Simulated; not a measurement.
# Th2Mg4, BLYP: a self-consistent calculation at fixed positions

Program: an electronic-structure code (development build), plane waves with its own PAW datasets. The cell is disordered. It was generated, and needn't be a real material.

## Input

Lengths are in Å, energies in eV and positions fractional. Keys for the starting density, mixing and convergence are left out.

```yaml
crystal:
  lattice:
    - [6.790849, -0.179013, -0.886688]
    - [0.060312, 4.815343, -0.005383]
    - [0.460066, -1.339825, 4.79577]
  atoms:
    - { symbol: Th, position: [0.419517, 0.678945, 0.203063] }
    - { symbol: Th, position: [0.086905, 0.854005, 0.736738] }
    - { symbol: Mg, position: [0.925594, 0.442675, 0.067389] }
    - { symbol: Mg, position: [0.580828, 0.090275, 0.872411] }
    - { symbol: Mg, position: [0.684221, 0.532348, 0.658032] }
    - { symbol: Mg, position: [0.822202, 0.000601, 0.281767] }
kpoints:
  mp_grid: { grid: [3, 4, 4], shift: [0.0, 0.0, 0.0] }
magnetization:
  spin_polarized: false
scf:
  occupations: { method: fermi_dirac, width: 0.1063 }
  lower_state_search: "off"
hamiltonian:
  pseudopotentials: { kind: paw }
  xc: blyp
basis:
  ecutwfc: 420
```

## Result

- Free energy: -34235.0933 eV per cell, -5705.8489 eV per atom (its zero depends on the PAW datasets)
- Energy extrapolated to zero smearing: -34234.9730 eV per cell
- Valence electrons: 64
- k-points at the start of the run: 26
- Spin: not polarised

Electrons near each atom are the smooth valence density's integral over a sphere (radii in Å: Th 1.40, Mg 1.40). The spheres may overlap, only waves up to 11 Å⁻¹ are summed, and the values aren't ionic charges.

| Atom | Electrons |
|---|---|
| Th 1 | 8.58 |
| Th 2 | 8.58 |
| Mg 3 | 9.17 |
| Mg 4 | 9.17 |
| Mg 5 | 9.15 |
| Mg 6 | 9.15 |

Long-wave Fourier components of the smooth valence density, as its integral over the cell times exp(-iG·r), in electrons:

| h k l | d, Å | Re | Im |
|---|---|---|---|
| 1 0 0 | 6.847 | 0.32 | 15.8 |
| 0 0 1 | 4.816 | 8.97 | 1.72 |
| 0 1 0 | 4.639 | 0.66 | 6.33 |
| 1 0 -1 | 3.997 | 0.83 | 3.92 |
| 0 1 -1 | 3.905 | -1.42 | -4.72 |
| 1 0 1 | 3.883 | 0.71 | -4.14 |
| 1 -1 0 | 3.879 | -7.44 | -0.62 |
| 1 1 0 | 3.803 | 5.86 | -0.73 |
| 2 0 0 | 3.424 | 3.52 | -0.14 |
| 1 1 -1 | 3.402 | -9.26 | 3.00 |
| 1 -1 1 | 3.382 | 5.60 | 1.57 |
| 0 1 1 | 2.967 | 0.60 | -7.04 |
| 2 0 -1 | 2.832 | -11.4 | 2.67 |
| 2 -1 0 | 2.783 | 0.06 | -0.92 |

This state isn't known to be the ground state.
